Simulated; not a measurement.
# Sc6Sn2B2, PBE: a self-consistent calculation at fixed positions

Program: an electronic-structure code (development build), plane waves with its own PAW datasets. The cell is strained, with displaced atoms. It was generated, and needn't be a real material.

## Input

Lengths are in Å, energies in eV and positions fractional. Keys for the starting density, mixing and convergence are left out.

```yaml
crystal:
  lattice:
    - [9.36552, 0.161716, 0.088894]
    - [0.080858, 4.450538, 0.017767]
    - [0.044447, 0.017767, 4.455025]
  atoms:
    - { symbol: Sc, position: [0.003145, 0.48754, 0.50248] }
    - { symbol: Sc, position: [0.496569, 0.505822, 0.502559] }
    - { symbol: Sc, position: [0.254732, 0.991085, 0.484695] }
    - { symbol: Sc, position: [0.748477, 0.997163, 0.511091] }
    - { symbol: Sc, position: [0.261869, 0.492064, 0.989325] }
    - { symbol: Sc, position: [0.758219, 0.491963, 0.993516] }
    - { symbol: Sn, position: [0.007203, 0.995163, 0.994789] }
    - { symbol: Sn, position: [0.497742, 0.991458, 0.0018] }
    - { symbol: B, position: [0.248461, 0.513643, 0.519391] }
    - { symbol: B, position: [0.748473, 0.490889, 0.481944] }
kpoints:
  mp_grid: { grid: [2, 4, 4], shift: [0.0, 0.5, 0.5] }
magnetization:
  spin_polarized: false
scf:
  occupations: { method: fermi_dirac }
  lower_state_search: "off"
hamiltonian:
  pseudopotentials: { kind: paw }
  xc: pbe
basis:
  ecutwfc: 420
```

## Result

- Free energy: -25180.3919 eV per cell, -2518.0392 eV per atom (its zero depends on the PAW datasets)
- Energy extrapolated to zero smearing: -25180.3457 eV per cell
- Valence electrons: 100
- k-points at the start of the run: 16
- Spin: not polarised

Electrons near each atom are the smooth valence density's integral over a sphere (radii in Å: Sc 1.40, Sn 1.40, B 1.15). The spheres may overlap, only waves up to 11 Å⁻¹ are summed, and the values aren't ionic charges.

| Atom | Electrons |
|---|---|
| Sc 1 | 9.65 |
| Sc 2 | 9.68 |
| Sc 3 | 9.80 |
| Sc 4 | 9.75 |
| Sc 5 | 9.81 |
| Sc 6 | 9.76 |
| Sn 7 | 12.36 |
| Sn 8 | 12.39 |
| B 9 | 3.12 |
| B 10 | 3.06 |

Long-wave Fourier components of the smooth valence density, as its integral over the cell times exp(-iG·r), in electrons:

| h k l | d, Å | Re | Im |
|---|---|---|---|
| 1 0 0 | 9.360 | -0.65 | -1.19 |
| 2 0 0 | 4.680 | 0.23 | 1.74 |
| 0 0 1 | 4.454 | 0.23 | 1.20 |
| 0 1 0 | 4.448 | 0.20 | 0.41 |
| 1 1 0 | 4.074 | 0.56 | -1.43 |
| 1 0 1 | 4.053 | -0.42 | 0.17 |
| 1 0 -1 | 3.992 | 0.65 | -0.72 |
| 1 -1 0 | 3.964 | -0.75 | 0.86 |
| 2 1 0 | 3.283 | 7.66 | -1.37 |
| 2 0 1 | 3.258 | 7.66 | 0.74 |
| 2 0 -1 | 3.196 | 7.52 | 1.07 |
| 2 -1 0 | 3.169 | 7.23 | -2.45 |
| 0 1 1 | 3.159 | 7.41 | -1.14 |
| 0 1 -1 | 3.136 | 7.24 | 0.73 |

This state isn't known to be the ground state.
